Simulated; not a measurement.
# La2Co2AlC, r2SCAN0: a self-consistent calculation at fixed positions

Program: an electronic-structure code (development build), plane waves with its own PAW datasets. The cell is strained, with displaced atoms. It was generated, and needn't be a real material.

## Input

Lengths are in Å, energies in eV and positions fractional. Keys for the starting density, mixing and convergence are left out.

```yaml
crystal:
  lattice:
    - [-2.024677, 2.92859, 4.491128]
    - [4.313004, 0.03846, 0.095469]
    - [2.080897, 3.126488, -4.598392]
  atoms:
    - { symbol: La, position: [0.173016, 0.701911, 0.790063] }
    - { symbol: La, position: [0.797159, 0.284751, 0.196343] }
    - { symbol: Co, position: [0.274556, 0.02183, 0.300759] }
    - { symbol: Co, position: [0.689413, 0.018731, 0.673117] }
    - { symbol: Al, position: [0.486894, 0.550157, 0.487403] }
    - { symbol: C, position: [4.8e-05, 0.983679, 0.015158] }
kpoints:
  mp_grid: { grid: [2, 3, 2], shift: [0, 0, 0] }
magnetization:
  spin_polarized: false
scf:
  occupations: { method: fermi_dirac }
hamiltonian:
  pseudopotentials: { kind: paw }
  xc: r2scan0
basis:
  ecutwfc: 500
```

## Result

The hybrid ran on the mesh above. Its free energy and density were then corrected to a 4×5×4 mesh, by adding the change that an r2SCAN run showed between the two meshes.

- Free energy: -23577.5951 eV per cell, -3929.5992 eV per atom (its zero depends on the PAW datasets)
- Valence electrons: 63
- k-points at the start of the run: 8
- Spin: not polarised

Electrons near each atom are the smooth valence density's integral over a sphere (radii in Å: La 1.40, Co 1.39, Al 1.40, C 1.06). The spheres may overlap, only waves up to 11 Å⁻¹ are summed, and the values aren't ionic charges.

| Atom | Electrons |
|---|---|
| La 1 | 8.13 |
| La 2 | 8.15 |
| Co 3 | 17.43 |
| Co 4 | 17.02 |
| Al 5 | 2.26 |
| C 6 | 3.82 |

Long-wave Fourier components of the smooth valence density, as its integral over the cell times exp(-iG·r), in electrons:

| h k l | d, Å | Re | Im |
|---|---|---|---|
| 0 0 1 | 5.136 | -6.10 | -1.25 |
| 1 0 0 | 4.971 | -0.85 | -0.49 |
| 1 0 -1 | 4.587 | 24.0 | 0.70 |
| 0 1 0 | 3.970 | 27.2 | -3.08 |
| 1 -1 -1 | 3.834 | 24.8 | 3.98 |
| 0 1 1 | 3.543 | -17.5 | -0.59 |
| 1 -1 0 | 3.478 | -13.1 | -2.09 |
| 1 0 1 | 3.026 | -8.84 | -3.01 |
| 0 1 -1 | 2.851 | -0.48 | 2.16 |
| 1 1 0 | 2.826 | 1.48 | 0.97 |
| 1 -1 -2 | 2.782 | -4.91 | -0.79 |
| 1 0 -2 | 2.769 | -16.2 | 1.04 |
| 2 -1 -1 | 2.699 | 3.94 | -0.19 |
| 2 0 -1 | 2.691 | -6.97 | -1.12 |

This state isn't known to be the ground state.
